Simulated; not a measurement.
# Yb2Rb4W8, r2SCAN: a self-consistent calculation at fixed positions

Program: an electronic-structure code (development build), plane waves with its own PAW datasets. The cell is disordered. It was generated, and needn't be a real material.

## Input

Lengths are in Å, energies in eV and positions fractional. Keys for the starting density, mixing and convergence are left out.

```yaml
crystal:
  lattice:
    - [8.903284, -0.372257, 0.583294]
    - [1.017261, 5.369511, 1.243756]
    - [-1.396532, -1.240982, 8.144162]
  atoms:
    - { symbol: Yb, position: [0.547617, 0.918931, 0.112715] }
    - { symbol: Yb, position: [0.181812, 0.953597, 0.696055] }
    - { symbol: Rb, position: [0.599976, 0.427032, 0.920108] }
    - { symbol: Rb, position: [0.861943, 0.869137, 0.875694] }
    - { symbol: Rb, position: [0.200943, 0.441203, 0.897769] }
    - { symbol: Rb, position: [0.811705, 0.740709, 0.416263] }
    - { symbol: W, position: [0.898584, 0.327768, 0.679142] }
    - { symbol: W, position: [0.511767, 0.962723, 0.75131] }
    - { symbol: W, position: [0.010203, 0.142504, 0.394732] }
    - { symbol: W, position: [0.929838, 0.428114, 0.115456] }
    - { symbol: W, position: [0.537154, 0.380853, 0.551245] }
    - { symbol: W, position: [0.696967, 0.279786, 0.285748] }
    - { symbol: W, position: [0.208529, 0.462236, 0.51499] }
    - { symbol: W, position: [0.263663, 0.139699, 0.22958] }
kpoints:
  mp_grid: { grid: [2, 3, 2], shift: [0.5, 0.5, 0.5] }
magnetization:
  spin_polarized: false
scf:
  occupations: { method: fermi_dirac, width: 0.0544 }
  lower_state_search: standard
hamiltonian:
  pseudopotentials: { kind: paw }
  xc: r2scan
basis:
  ecutwfc: 500
```

## Result

- Free energy: -123864.7912 eV per cell, -8847.4851 eV per atom (its zero depends on the PAW datasets)
- Energy extrapolated to zero smearing: -123864.6874 eV per cell
- Valence electrons: 196
- k-points at the start of the run: 6
- Spin: not polarised

Electrons near each atom are the smooth valence density's integral over a sphere (radii in Å: Yb 1.40, Rb 1.40, W 1.40). The spheres may overlap, only waves up to 11 Å⁻¹ are summed, and the values aren't ionic charges.

| Atom | Electrons |
|---|---|
| Yb 1 | 22.14 |
| Yb 2 | 22.15 |
| Rb 3 | 7.63 |
| Rb 4 | 7.59 |
| Rb 5 | 7.59 |
| Rb 6 | 7.62 |
| W 7 | 12.09 |
| W 8 | 12.14 |
| W 9 | 12.28 |
| W 10 | 12.13 |
| W 11 | 12.02 |
| W 12 | 12.24 |
| W 13 | 11.99 |
| W 14 | 11.99 |

Long-wave Fourier components of the smooth valence density, as its integral over the cell times exp(-iG·r), in electrons:

| h k l | d, Å | Re | Im |
|---|---|---|---|
| 1 0 0 | 8.773 | -0.61 | -0.14 |
| 0 0 1 | 8.302 | -10.4 | 4.82 |
| 1 0 -1 | 6.373 | -37.3 | 7.98 |
| 1 0 1 | 5.737 | 1.37 | 19.6 |
| 0 1 0 | 5.527 | 18.6 | -29.4 |
| 1 1 0 | 5.057 | -14.8 | -26.9 |
| 0 1 1 | 4.733 | -4.75 | 20.5 |
| 0 1 -1 | 4.479 | 23.2 | 12.6 |
| 2 0 0 | 4.386 | 6.91 | -24.2 |
| 1 -1 0 | 4.370 | -14.8 | -2.15 |
| 1 1 -1 | 4.330 | -28.4 | -22.6 |
| 1 1 1 | 4.308 | -29.5 | 17.5 |
| 0 0 2 | 4.151 | -17.7 | -23.7 |
| 2 0 -1 | 4.058 | 9.28 | 4.33 |

This state isn't known to be the ground state.
